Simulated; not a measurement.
# Ge6Mn6Sc, r2SCAN +U: a self-consistent calculation at fixed positions

Program: an electronic-structure code (development build), plane waves with its own PAW datasets. The cell is disordered. It was generated, and needn't be a real material.

## Input

Lengths are in Å, energies in eV and positions fractional. Keys for the starting density, mixing and convergence are left out.

```yaml
crystal:
  lattice:
    - [5.028333, -0.08831, 0.381811]
    - [-0.644463, 6.205247, 1.161948]
    - [0.340836, -4.16272, 5.83914]
  atoms:
    - { symbol: Ge, position: [0.473217, 0.004398, 0.959614] }
    - { symbol: Ge, position: [0.211952, 0.832416, 0.618071] }
    - { symbol: Mn, position: [0.155306, 0.29733, 0.894779] }
    - { symbol: Mn, position: [0.313676, 0.36254, 0.251189] }
    - { symbol: Mn, position: [0.908349, 0.471849, 0.529863] }
    - { symbol: Mn, position: [0.11052, 0.71648, 0.244171] }
    - { symbol: Mn, position: [0.593998, 0.097562, 0.334617] }
    - { symbol: Mn, position: [0.396377, 0.494428, 0.639495] }
    - { symbol: Sc, position: [0.954767, 0.900673, 0.987137] }
    - { symbol: Ge, position: [0.630589, 0.072072, 0.665889] }
    - { symbol: Ge, position: [0.113661, 0.123115, 0.514304] }
    - { symbol: Ge, position: [0.521616, 0.620658, 0.999246] }
    - { symbol: Ge, position: [0.623246, 0.719678, 0.359066] }
kpoints:
  mp_grid: { grid: [4, 3, 3], shift: [0.5, 0.0, 0.5] }
magnetization:
  spin_polarized: false
scf:
  occupations: { method: gaussian, width: 0.1221 }
  lower_state_search: "off"
hamiltonian:
  pseudopotentials: { kind: paw }
  xc: r2scan
  hubbard:
    projectors: all-electron-ortho-atomic
    sites: [{ species: Mn, l: d, u_eff: 4.53 }]
basis:
  ecutwfc: 500
```

## Result

- Free energy: -51347.6187 eV per cell, -3949.8168 eV per atom (its zero depends on the PAW datasets)
- Energy extrapolated to zero smearing: -51347.5896 eV per cell
- Valence electrons: 185
- k-points at the start of the run: 18
- Spin: not polarised

Electrons near each atom are the smooth valence density's integral over a sphere (radii in Å: Ge 1.40, Mn 1.40, Sc 1.40). The spheres may overlap, only waves up to 11 Å⁻¹ are summed, and the values aren't ionic charges.

| Atom | Electrons |
|---|---|
| Ge 1 | 13.36 |
| Ge 2 | 13.49 |
| Mn 3 | 14.39 |
| Mn 4 | 14.53 |
| Mn 5 | 14.41 |
| Mn 6 | 14.60 |
| Mn 7 | 14.59 |
| Mn 8 | 14.59 |
| Sc 9 | 9.69 |
| Ge 10 | 13.32 |
| Ge 11 | 13.38 |
| Ge 12 | 13.19 |
| Ge 13 | 13.35 |

Eigenvalues of the Hubbard occupation matrices (for one spin):

- Mn 3 3d: 0.06 0.10 0.88 0.93 0.94
- Mn 4 3d: 0.07 0.12 0.88 0.91 0.93
- Mn 5 3d: 0.07 0.10 0.90 0.92 0.93
- Mn 6 3d: 0.09 0.16 0.87 0.90 0.92
- Mn 7 3d: 0.09 0.15 0.88 0.90 0.94
- Mn 8 3d: 0.10 0.13 0.90 0.90 0.92

Long-wave Fourier components of the smooth valence density, as its integral over the cell times exp(-iG·r), in electrons:

| h k l | d, Å | Re | Im |
|---|---|---|---|
| 0 0 1 | 6.483 | -19.9 | -2.88 |
| 0 1 0 | 5.740 | 3.64 | 1.99 |
| 0 1 -1 | 5.607 | -6.37 | -0.74 |
| 1 0 0 | 4.999 | -18.2 | -24.8 |
| 1 0 1 | 4.128 | -3.97 | -2.50 |
| 1 -1 1 | 4.000 | 9.40 | 3.98 |
| 1 -1 0 | 3.887 | 3.38 | 12.4 |
| 1 0 -1 | 3.809 | -13.4 | -7.67 |
| 1 1 0 | 3.662 | -11.8 | 11.2 |
| 0 1 1 | 3.616 | 15.0 | 11.0 |
| 0 1 -2 | 3.517 | -2.10 | -8.36 |
| 1 1 -1 | 3.510 | -20.7 | -4.09 |
| 0 0 2 | 3.242 | 13.3 | 0.07 |
| 0 2 -1 | 3.154 | 1.43 | -13.7 |

This state isn't known to be the ground state.
